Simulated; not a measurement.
# Ni2Sb3, PBE: a self-consistent calculation at fixed positions

Program: an electronic-structure code (development build), plane waves with its own PAW datasets. The cell is a known structure type with other elements put in, then strained and with its atoms displaced. It was generated, and needn't be a real material.

## Input

Lengths are in Å, energies in eV and positions fractional. Keys for the starting density, mixing and convergence are left out.

```yaml
crystal:
  lattice:
    - [2.319278, 3.980387, 0.019542]
    - [-2.339106, 3.991835, 0.016427]
    - [0.003761, 0.025073, 5.515677]
  atoms:
    - { symbol: Ni, position: [0.344775, 0.366685, 0.127838] }
    - { symbol: Ni, position: [0.638477, 0.67743, 0.891454] }
    - { symbol: Sb, position: [0.004105, 0.96946, 0.001975] }
    - { symbol: Sb, position: [0.306339, 0.297615, 0.602666] }
    - { symbol: Sb, position: [0.698196, 0.686255, 0.364253] }
kpoints:
  mp_grid: { grid: [5, 5, 3], shift: [0.0, 0.5, 0.0] }
magnetization:
  spin_polarized: false
scf:
  occupations: { method: fermi_dirac }
  lower_state_search: "off"
hamiltonian:
  pseudopotentials: { kind: paw }
  xc: pbe
basis:
  ecutwfc: 420
```

## Result

- Free energy: -31131.7641 eV per cell, -6226.3528 eV per atom (its zero depends on the PAW datasets)
- Energy extrapolated to zero smearing: -31131.7125 eV per cell
- Valence electrons: 81
- k-points at the start of the run: 38
- Spin: not polarised

Electrons near each atom are the smooth valence density's integral over a sphere (radii in Å: Ni 1.38, Sb 1.40). The spheres may overlap, only waves up to 11 Å⁻¹ are summed, and the values aren't ionic charges.

| Atom | Electrons |
|---|---|
| Ni 1 | 17.54 |
| Ni 2 | 17.50 |
| Sb 3 | 13.15 |
| Sb 4 | 13.10 |
| Sb 5 | 13.12 |

Long-wave Fourier components of the smooth valence density, as its integral over the cell times exp(-iG·r), in electrons:

| h k l | d, Å | Re | Im |
|---|---|---|---|
| 0 0 1 | 5.516 | 18.5 | -3.51 |
| 0 1 0 | 4.031 | -13.7 | 4.05 |
| 1 0 0 | 4.013 | -14.8 | -1.16 |
| 1 1 0 | 3.986 | -15.7 | 2.03 |
| 0 1 1 | 3.260 | -1.07 | 9.79 |
| 1 0 1 | 3.254 | -1.75 | 1.37 |
| 0 1 -1 | 3.249 | 6.07 | 1.98 |
| 1 1 1 | 3.245 | 23.0 | 0.10 |
| 1 0 -1 | 3.236 | 4.61 | 1.06 |
| 1 1 -1 | 3.217 | 3.13 | 1.03 |
| 0 0 2 | 2.758 | 11.6 | -0.24 |
| 1 -1 0 | 2.329 | 43.7 | 2.12 |
| 1 2 0 | 2.313 | 40.4 | -1.65 |
| 2 1 0 | 2.303 | 40.7 | 0.47 |

This state isn't known to be the ground state.
